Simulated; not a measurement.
# VH2, PBE with spin-orbit coupling: a self-consistent calculation at fixed positions

Program: an electronic-structure code (development build), plane waves with its own PAW datasets. The cell is a known structure type with other elements put in, at an estimated volume. It was generated, and needn't be a real material.

## Input

Lengths are in Å, energies in eV and positions fractional. Keys for the starting density, mixing and convergence are left out.

```yaml
crystal:
  lattice:
    - [0.0, 2.163422, 2.163422]
    - [2.163422, 0.0, 2.163422]
    - [2.163422, 2.163422, 0.0]
  atoms:
    - { symbol: V, position: [0.0, 0.0, 0.0] }
    - { symbol: H, position: [0.25, 0.25, 0.25] }
    - { symbol: H, position: [0.75, 0.75, 0.75] }
kpoints:
  mp_grid: { grid: [7, 7, 7], shift: [0.0, 0.0, 0.0] }
magnetization:
  noncollinear: true
  spin_orbit: true
scf:
  occupations: { method: fermi_dirac, width: 0.0389 }
hamiltonian:
  pseudopotentials: { kind: paw_fr }
  xc: pbe
basis:
  ecutwfc: 420
```

## Result

- Free energy: -2944.8162 eV per cell, -981.6054 eV per atom (its zero depends on the PAW datasets)
- Energy extrapolated to zero smearing: -2944.8114 eV per cell
- Valence electrons: 15
- k-points at the start of the run: 20
- Spin: spinor wavefunctions, with every site's spin moment under 0.01 μB

Electrons near each atom are the smooth valence density's integral over a sphere (radii in Å: V 1.40, H 0.66). The spheres may overlap, only waves up to 11 Å⁻¹ are summed, and the values aren't ionic charges.

| Atom | Electrons |
|---|---|
| V 1 | 12.41 |
| H 2 | 0.73 |
| H 3 | 0.73 |

Long-wave Fourier components of the smooth valence density, as its integral over the cell times exp(-iG·r), in electrons:

| h k l | d, Å | Re | Im |
|---|---|---|---|
| 0 0 1 | 2.498 | 7.14 | 0.00 |
| 0 1 0 | 2.498 | 7.14 | 0.00 |
| 1 0 0 | 2.498 | 7.14 | 0.00 |
| 1 1 1 | 2.498 | 7.14 | 0.00 |
| 0 1 1 | 2.163 | 5.24 | 0.00 |
| 1 0 1 | 2.163 | 5.24 | 0.00 |
| 1 1 0 | 2.163 | 5.24 | 0.00 |
| 0 1 -1 | 1.530 | 4.45 | 0.00 |
| 1 0 -1 | 1.530 | 4.45 | 0.00 |
| 1 1 2 | 1.530 | 4.45 | 0.00 |
| 1 2 1 | 1.530 | 4.45 | 0.00 |
| 1 -1 0 | 1.530 | 4.45 | 0.00 |
| 2 1 1 | 1.530 | 4.45 | 0.00 |
| 0 1 2 | 1.305 | 2.80 | 0.00 |

This state isn't known to be the ground state.
